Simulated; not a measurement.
# O6W2, PBE with spin-orbit coupling: a self-consistent calculation at fixed positions

Program: an electronic-structure code (development build), plane waves with its own PAW datasets. The cell is strained, with displaced atoms. It was generated, and needn't be a real material.

## Input

Lengths are in Å, energies in eV and positions fractional. Keys for the starting density, mixing and convergence are left out.

```yaml
crystal:
  lattice:
    - [5.47815181, 0.03204973, -0.0177225]
    - [0.03204973, 5.55718439, 0.07921261]
    - [-0.01194148, 0.05337374, 3.6997101]
  atoms:
    - { symbol: O, position: [0.24858224, 0.24982842, 0.47273703] }
    - { symbol: O, position: [0.75463755, 0.74779617, 0.54052215] }
    - { symbol: W, position: [0.25502313, 0.25024463, 0.93350234] }
    - { symbol: W, position: [0.7559164, 0.75449286, 0.07816085] }
    - { symbol: O, position: [0.98791777, 0.00558763, 0.01105748] }
    - { symbol: O, position: [0.51122657, 0.99168148, 0.99087846] }
    - { symbol: O, position: [0.49817798, 0.49854498, 0.98123485] }
    - { symbol: O, position: [0.00293459, 0.5095722, 0.99598719] }
kpoints:
  mp_grid: { grid: [4, 3, 5], shift: [0.0, 0.0, 0.5] }
magnetization:
  noncollinear: true
  spin_orbit: true
scf:
  occupations: { method: fermi_dirac }
hamiltonian:
  pseudopotentials: { kind: paw_fr }
  xc: pbe
basis:
  ecutwfc: 420
```

## Result

- Free energy: -24224.7652 eV per cell, -3028.0957 eV per atom (its zero depends on the PAW datasets)
- Energy extrapolated to zero smearing: -24224.7620 eV per cell
- Valence electrons: 64
- k-points at the start of the run: 31
- Spin: spinor wavefunctions, with every site's spin moment under 0.01 μB

Electrons near each atom are the smooth valence density's integral over a sphere (radii in Å: O 0.95, W 1.40). The spheres may overlap, only waves up to 11 Å⁻¹ are summed, and the values aren't ionic charges.

| Atom | Electrons |
|---|---|
| O 1 | 5.93 |
| O 2 | 5.93 |
| W 3 | 13.40 |
| W 4 | 13.67 |
| O 5 | 5.73 |
| O 6 | 5.75 |
| O 7 | 5.69 |
| O 8 | 5.72 |

Long-wave Fourier components of the smooth valence density, as its integral over the cell times exp(-iG·r), in electrons:

| h k l | d, Å | Re | Im |
|---|---|---|---|
| 0 1 0 | 5.555 | 0.21 | 0.40 |
| 1 0 0 | 5.478 | 0.28 | 0.67 |
| 1 1 0 | 3.924 | -28.0 | 1.76 |
| 1 -1 0 | 3.878 | 27.8 | 0.47 |
| 0 0 1 | 3.699 | 25.5 | 0.49 |
| 0 1 1 | 3.120 | 4.82 | -0.69 |
| 1 0 -1 | 3.075 | -4.64 | 1.57 |
| 1 0 1 | 3.056 | 4.39 | -0.82 |
| 0 1 -1 | 3.039 | -4.19 | 0.98 |
| 0 2 0 | 2.778 | -4.53 | 0.03 |
| 2 0 0 | 2.739 | -4.43 | 1.07 |
| 1 1 1 | 2.712 | -3.05 | 1.17 |
| 1 -1 -1 | 2.710 | 2.96 | 0.93 |
| 1 1 -1 | 2.671 | -3.11 | 1.27 |

This state isn't known to be the ground state.
